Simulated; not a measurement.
# F4ClBi2Dy, r2SCAN: a self-consistent calculation at fixed positions

Program: an electronic-structure code (development build), plane waves with its own PAW datasets. The cell is a known structure type with other elements put in, then strained and with its atoms displaced. It was generated, and needn't be a real material.

## Input

Lengths are in Å, energies in eV and positions fractional. Keys for the starting density, mixing and convergence are left out.

```yaml
crystal:
  lattice:
    - [3.948034, 0.052055, 0.039715]
    - [0.052055, 3.88407, -0.009748]
    - [0.091609, -0.022485, 8.851435]
  atoms:
    - { symbol: F, position: [0.495523, 0.998489, 0.840267] }
    - { symbol: F, position: [0.010338, 0.506544, 0.837948] }
    - { symbol: F, position: [0.506248, 0.991007, 0.158182] }
    - { symbol: F, position: [0.002726, 0.504519, 0.155065] }
    - { symbol: Cl, position: [0.003351, 0.997971, 0.502131] }
    - { symbol: Bi, position: [0.499154, 0.502245, 0.720949] }
    - { symbol: Bi, position: [0.497225, 0.493835, 0.276229] }
    - { symbol: Dy, position: [0.993276, 0.00301, 0.997238] }
kpoints:
  mp_grid: { grid: [5, 5, 2], shift: [0.0, 0.5, 0.0] }
magnetization:
  spin_polarized: false
scf:
  occupations: { method: fermi_dirac, width: 0.1304 }
  lower_state_search: standard
hamiltonian:
  pseudopotentials: { kind: paw }
  xc: r2scan
basis:
  ecutwfc: 500
```

## Result

- Free energy: -39760.5820 eV per cell, -4970.0727 eV per atom (its zero depends on the PAW datasets)
- Energy extrapolated to zero smearing: -39760.2807 eV per cell
- Valence electrons: 85
- k-points at the start of the run: 26
- Spin: not polarised

Electrons near each atom are the smooth valence density's integral over a sphere (radii in Å: F 0.96, Cl 1.28, Bi 1.40, Dy 1.40). The spheres may overlap, only waves up to 11 Å⁻¹ are summed, and the values aren't ionic charges.

| Atom | Electrons |
|---|---|
| F 1 | 6.82 |
| F 2 | 6.81 |
| F 3 | 6.81 |
| F 4 | 6.80 |
| Cl 5 | 6.16 |
| Bi 6 | 12.81 |
| Bi 7 | 12.80 |
| Dy 8 | 17.93 |

Long-wave Fourier components of the smooth valence density, as its integral over the cell times exp(-iG·r), in electrons:

| h k l | d, Å | Re | Im |
|---|---|---|---|
| 0 0 1 | 8.850 | 22.1 | 0.56 |
| 0 0 2 | 4.425 | -9.21 | -0.22 |
| 1 0 0 | 3.946 | -0.47 | -0.10 |
| 0 1 0 | 3.883 | -0.45 | 0.34 |
| 1 0 1 | 3.632 | 13.5 | 0.95 |
| 1 0 -1 | 3.577 | 12.5 | 0.11 |
| 0 1 -1 | 3.563 | 13.2 | -0.10 |
| 0 1 1 | 3.549 | 12.6 | 0.36 |
| 1 0 2 | 2.976 | 31.3 | 1.23 |
| 0 0 3 | 2.950 | -4.54 | 0.15 |
| 0 1 -2 | 2.926 | 29.9 | -1.06 |
| 1 0 -2 | 2.916 | 29.6 | 0.34 |
| 0 1 2 | 2.911 | 30.3 | 0.44 |
| 1 1 0 | 2.805 | 9.14 | 1.11 |

This state isn't known to be the ground state.
